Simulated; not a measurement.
# Mn2Ca2Ge2, PBE: a self-consistent calculation at fixed positions

Program: an electronic-structure code (development build), plane waves with its own PAW datasets. The cell is strained, with displaced atoms. It was generated, and needn't be a real material.

## Input

Lengths are in Å, energies in eV and positions fractional. Keys for the starting density, mixing and convergence are left out.

```yaml
crystal:
  lattice:
    - [4.243208, 0.018445, -0.018108]
    - [0.018445, 4.22219, -0.009454]
    - [-0.031121, -0.016248, 7.205464]
  atoms:
    - { symbol: Mn, position: [0.095834, 0.948682, 0.990321] }
    - { symbol: Mn, position: [0.475343, 0.483501, 0.979294] }
    - { symbol: Ca, position: [0.560646, 0.946299, 0.648005] }
    - { symbol: Ca, position: [0.986953, 0.545643, 0.312745] }
    - { symbol: Ge, position: [0.529684, 0.048421, 0.200662] }
    - { symbol: Ge, position: [0.918006, 0.548565, 0.75834] }
kpoints:
  mp_grid: { grid: [4, 4, 3], shift: [0.5, 0.5, 0.5] }
magnetization:
  spin_polarized: false
scf:
  occupations: { method: fermi_dirac }
  lower_state_search: "off"
hamiltonian:
  pseudopotentials: { kind: paw }
  xc: pbe
basis:
  ecutwfc: 420
```

## Result

- Free energy: -20020.5303 eV per cell, -3336.7551 eV per atom (its zero depends on the PAW datasets)
- Energy extrapolated to zero smearing: -20020.4008 eV per cell
- Valence electrons: 78
- k-points at the start of the run: 24
- Spin: not polarised

Electrons near each atom are the smooth valence density's integral over a sphere (radii in Å: Mn 1.40, Ca 1.40, Ge 1.40). The spheres may overlap, only waves up to 11 Å⁻¹ are summed, and the values aren't ionic charges.

| Atom | Electrons |
|---|---|
| Mn 1 | 14.41 |
| Mn 2 | 14.39 |
| Ca 3 | 8.62 |
| Ca 4 | 8.50 |
| Ge 5 | 13.09 |
| Ge 6 | 13.14 |

Long-wave Fourier components of the smooth valence density, as the integral over the cell of the density times exp(-iG·r), in electrons:

| h k l | d, Å | Re | Im |
|---|---|---|---|
| 0 0 1 | 7.205 | 23.9 | 2.21 |
| 1 0 0 | 4.243 | -2.83 | 2.15 |
| 0 1 0 | 4.222 | -0.67 | 7.05 |
| 1 0 -1 | 3.670 | 0.78 | -16.8 |
| 0 1 -1 | 3.650 | 7.26 | 9.84 |
| 1 0 1 | 3.643 | -7.66 | -1.55 |
| 0 1 1 | 3.636 | -5.55 | -10.4 |
| 0 0 2 | 3.603 | -3.37 | -2.42 |
| 1 1 0 | 3.006 | -9.16 | 3.73 |
| 1 -1 0 | 2.980 | -9.05 | -14.4 |
| 1 1 -1 | 2.783 | 14.5 | -0.60 |
| 1 1 1 | 2.765 | 27.8 | 1.51 |
| 1 0 -2 | 2.758 | -7.34 | -26.6 |
| 1 -1 -1 | 2.756 | 15.1 | -14.8 |

This state isn't known to be the ground state. Spin polarisation was switched off, and a magnetic state may lie much lower.
